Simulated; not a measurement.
# Nd4Sb4Au4, PBE: a self-consistent calculation at fixed positions

Program: an electronic-structure code (development build), plane waves with its own PAW datasets. The cell is a slab in vacuum. It was generated, and needn't be a real material.

## Input

Lengths are in Å, energies in eV and positions fractional. Keys for the starting density, mixing and convergence are left out.

```yaml
crystal:
  lattice:
    - [17.389732, 0.0, 0.0]
    - [0.515347, 4.639614, 0.0]
    - [0.0, 0.0, 19.98507524]
  atoms:
    - { symbol: Nd, position: [0.960322, 0.863637, 0.47774701] }
    - { symbol: Nd, position: [0.462442, 0.601367, 0.57183461] }
    - { symbol: Sb, position: [0.070175, 0.336586, 0.56311928] }
    - { symbol: Sb, position: [0.584127, 0.028287, 0.52635889] }
    - { symbol: Sb, position: [0.381061, 0.626707, 0.4342805] }
    - { symbol: Sb, position: [0.831277, 0.949976, 0.57468261] }
    - { symbol: Au, position: [0.643399, 0.510139, 0.47760996] }
    - { symbol: Au, position: [0.146981, 0.190289, 0.44313716] }
    - { symbol: Au, position: [0.824375, 0.440159, 0.51576162] }
    - { symbol: Au, position: [0.309992, 0.206185, 0.48460241] }
    - { symbol: Nd, position: [0.223798, 0.696862, 0.51475946] }
    - { symbol: Nd, position: [0.745956, 0.041381, 0.42531739] }
kpoints:
  mp_grid: { grid: [1, 4, 1], shift: [0.5, 0.0, 0.0] }
magnetization:
  spin_polarized: false
scf:
  occupations: { method: fermi_dirac, width: 0.0482 }
  lower_state_search: "off"
hamiltonian:
  pseudopotentials: { kind: paw }
  xc: pbe
efield:
  axis: 3
  dipole_correction: true
  amplitude: 0.271
basis:
  ecutwfc: 420
```

## Result

- Free energy: -107850.4196 eV per cell, -8987.5350 eV per atom (its zero depends on the PAW datasets)
- Energy extrapolated to zero smearing: -107849.9924 eV per cell
- Valence electrons: 192
- k-points at the start of the run: 3
- Spin: not polarised

Electrons near each atom are the smooth valence density's integral over a sphere (radii in Å: Nd 1.40, Sb 1.40, Au 1.40). The spheres may overlap, only waves up to 11 Å⁻¹ are summed, and the values aren't ionic charges.

| Atom | Electrons |
|---|---|
| Nd 1 | 11.47 |
| Nd 2 | 11.48 |
| Sb 3 | 13.01 |
| Sb 4 | 13.10 |
| Sb 5 | 13.11 |
| Sb 6 | 13.20 |
| Au 7 | 17.84 |
| Au 8 | 17.78 |
| Au 9 | 17.90 |
| Au 10 | 17.92 |
| Nd 11 | 11.58 |
| Nd 12 | 11.50 |

Long-wave Fourier components of the smooth valence density, as the integral over the cell of the density times exp(-iG·r), in electrons:

| h k l | d, Å | Re | Im |
|---|---|---|---|
| 0 0 1 | 19.985 | -180 | -1.29 |
| 1 0 0 | 17.283 | 0.09 | 3.38 |
| 1 0 1 | 13.073 | -6.05 | -0.02 |
| 1 0 -1 | 13.073 | 6.32 | -5.75 |
| 0 0 2 | 9.992 | 149 | 2.74 |
| 1 0 2 | 8.651 | 10.6 | -3.27 |
| 1 0 -2 | 8.651 | -12.2 | 6.79 |
| 2 0 0 | 8.642 | -25.3 | 1.74 |
| 2 0 1 | 7.932 | 20.8 | 10.0 |
| 2 0 -1 | 7.932 | 28.1 | -11.7 |
| 0 0 3 | 6.662 | -106 | -4.48 |
| 2 0 2 | 6.536 | -15.8 | -20.1 |
| 2 0 -2 | 6.536 | -28.6 | 17.6 |
| 1 0 3 | 6.216 | -13.1 | 5.21 |

This state isn't known to be the ground state. Spin polarisation was switched off, and a magnetic state may lie much lower.
